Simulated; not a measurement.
# Pb2CoTeO6, HSE06: a self-consistent calculation at fixed positions

Program: an electronic-structure code (development build), plane waves with its own PAW datasets. The cell is strained, with displaced atoms. It was generated, and needn't be a real material.

## Input

Lengths are in Å, energies in eV and positions fractional. Keys for the starting density, mixing and convergence are left out.

```yaml
crystal:
  lattice:
    - [-2.798486, 3.01401, 4.364594]
    - [2.785266, -2.849386, 4.238801]
    - [2.743224, 2.794124, -4.248152]
  atoms:
    - { symbol: Pb, position: [0.275348, 0.774064, 0.543132] }
    - { symbol: Pb, position: [0.732856, 0.250787, 0.469617] }
    - { symbol: Co, position: [0.018844, 0.006478, 0.031284] }
    - { symbol: Te, position: [0.492699, 0.483765, 0.000814] }
    - { symbol: O, position: [0.258838, 0.280315, 0.533181] }
    - { symbol: O, position: [0.249164, 0.737148, 0.010455] }
    - { symbol: O, position: [0.751693, 0.721569, 0.479288] }
    - { symbol: O, position: [0.742567, 0.270715, 0.999977] }
    - { symbol: O, position: [0.258413, 0.266276, 0.994034] }
    - { symbol: O, position: [0.762872, 0.741549, 0.029329] }
kpoints:
  mp_grid: { grid: [2, 2, 3], shift: [0, 0, 0] }
magnetization:
  spin_polarized: false
scf:
  occupations: { method: fermi_dirac }
hamiltonian:
  pseudopotentials: { kind: paw }
  xc: hse06
basis:
  ecutwfc: 420
```

## Result

The hybrid ran on the mesh above. Its free energy and density were then corrected to a 4×4×5 mesh, by adding the change that a PBE run showed between the two meshes.

- Free energy: -39323.9201 eV per cell, -3932.3920 eV per atom (its zero depends on the PAW datasets)
- Valence electrons: 97
- k-points at the start of the run: 8
- Spin: not polarised

Electrons near each atom are the smooth valence density's integral over a sphere (radii in Å: Pb 1.40, Co 1.39, Te 1.40, O 0.95). The spheres may overlap, only waves up to 11 Å⁻¹ are summed, and the values aren't ionic charges.

| Atom | Electrons |
|---|---|
| Pb 1 | 11.67 |
| Pb 2 | 11.67 |
| Co 3 | 16.29 |
| Te 4 | 15.21 |
| O 5 | 5.79 |
| O 6 | 5.69 |
| O 7 | 5.72 |
| O 8 | 5.75 |
| O 9 | 5.71 |
| O 10 | 5.59 |

Long-wave Fourier components of the smooth valence density, as its integral over the cell times exp(-iG·r), in electrons:

| h k l | d, Å | Re | Im |
|---|---|---|---|
| 1 0 0 | 4.900 | -0.78 | -2.17 |
| 0 1 -1 | 4.726 | 2.24 | 0.78 |
| 1 0 -1 | 4.655 | -1.99 | 0.49 |
| 0 1 0 | 4.644 | 0.10 | -1.79 |
| 1 1 -1 | 4.299 | 16.8 | 4.10 |
| 1 -1 0 | 4.042 | 16.6 | -3.95 |
| 0 0 1 | 3.965 | 16.9 | -2.75 |
| 2 0 -1 | 2.989 | 27.2 | -0.25 |
| 1 1 0 | 2.951 | 26.5 | -0.92 |
| 0 2 -1 | 2.903 | 26.6 | 1.81 |
| 1 -1 1 | 2.902 | 25.3 | -4.29 |
| 1 1 -2 | 2.879 | 25.8 | 3.69 |
| 1 -1 -1 | 2.764 | 25.7 | 1.67 |
| 2 1 -1 | 2.611 | 6.56 | -2.71 |

This state isn't known to be the ground state.
